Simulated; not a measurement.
# Ge6CuLu2, r2SCAN: a self-consistent calculation at fixed positions

Program: an electronic-structure code (development build), plane waves with its own PAW datasets. The cell is a known structure type with other elements put in, at an estimated volume. It was generated, and needn't be a real material.

## Input

Lengths are in Å, energies in eV and positions fractional. Keys for the starting density, mixing and convergence are left out.

```yaml
crystal:
  lattice:
    - [-4.000433, 0.0, 0.0]
    - [0.0, -4.137459, 0.0]
    - [0.0, 2.068729, 10.57176]
  atoms:
    - { symbol: Ge, position: [0.5, 0.126, 0.252] }
    - { symbol: Ge, position: [0.5, 0.554, 0.108] }
    - { symbol: Cu, position: [0.5, 0.233, 0.466] }
    - { symbol: Ge, position: [0.0, 0.28, 0.56] }
    - { symbol: Ge, position: [0.5, 0.897, 0.794] }
    - { symbol: Lu, position: [0.0, 0.0, 0.0] }
    - { symbol: Ge, position: [0.0, 0.392, 0.784] }
    - { symbol: Lu, position: [0.0, 0.667, 0.334] }
    - { symbol: Ge, position: [0.5, 0.782, 0.564] }
kpoints:
  mp_grid: { grid: [5, 5, 2], shift: [0.0, 0.5, 0.5] }
magnetization:
  spin_polarized: false
scf:
  occupations: { method: cold, width: 0.1424 }
  lower_state_search: "off"
hamiltonian:
  pseudopotentials: { kind: paw }
  xc: r2scan
basis:
  ecutwfc: 500
```

## Result

- Free energy: -61938.5731 eV per cell, -6882.0637 eV per atom (its zero depends on the PAW datasets)
- Energy extrapolated to zero smearing: -61938.5716 eV per cell
- Valence electrons: 153
- k-points at the start of the run: 15
- Spin: not polarised

Electrons near each atom are the smooth valence density's integral over a sphere (radii in Å: Ge 1.40, Cu 1.40, Lu 1.40). The spheres may overlap, only waves up to 11 Å⁻¹ are summed, and the values aren't ionic charges.

| Atom | Electrons |
|---|---|
| Ge 1 | 13.17 |
| Ge 2 | 12.98 |
| Cu 3 | 19.29 |
| Ge 4 | 13.23 |
| Ge 5 | 12.87 |
| Lu 6 | 22.80 |
| Ge 7 | 12.83 |
| Lu 8 | 22.88 |
| Ge 9 | 13.10 |

Long-wave Fourier components of the smooth valence density, as its integral over the cell times exp(-iG·r), in electrons:

| h k l | d, Å | Re | Im |
|---|---|---|---|
| 0 0 1 | 10.572 | -14.2 | -10.2 |
| 0 0 2 | 5.286 | 12.9 | 8.77 |
| 0 1 -1 | 4.060 | 9.29 | 3.54 |
| 0 1 0 | 4.060 | 9.28 | -3.55 |
| 1 0 0 | 4.000 | 0.97 | 0.00 |
| 1 0 1 | 3.741 | 15.9 | 4.32 |
| 1 0 -1 | 3.741 | 15.9 | -4.32 |
| 0 1 1 | 3.568 | 19.9 | 17.0 |
| 0 1 -2 | 3.568 | 19.9 | -17.0 |
| 0 0 3 | 3.524 | -1.82 | -4.55 |
| 1 0 2 | 3.190 | 2.95 | 18.0 |
| 1 0 -2 | 3.190 | 2.95 | -18.0 |
| 0 1 2 | 2.957 | 10.3 | -9.47 |
| 0 1 -3 | 2.957 | 10.3 | 9.47 |

This state isn't known to be the ground state.
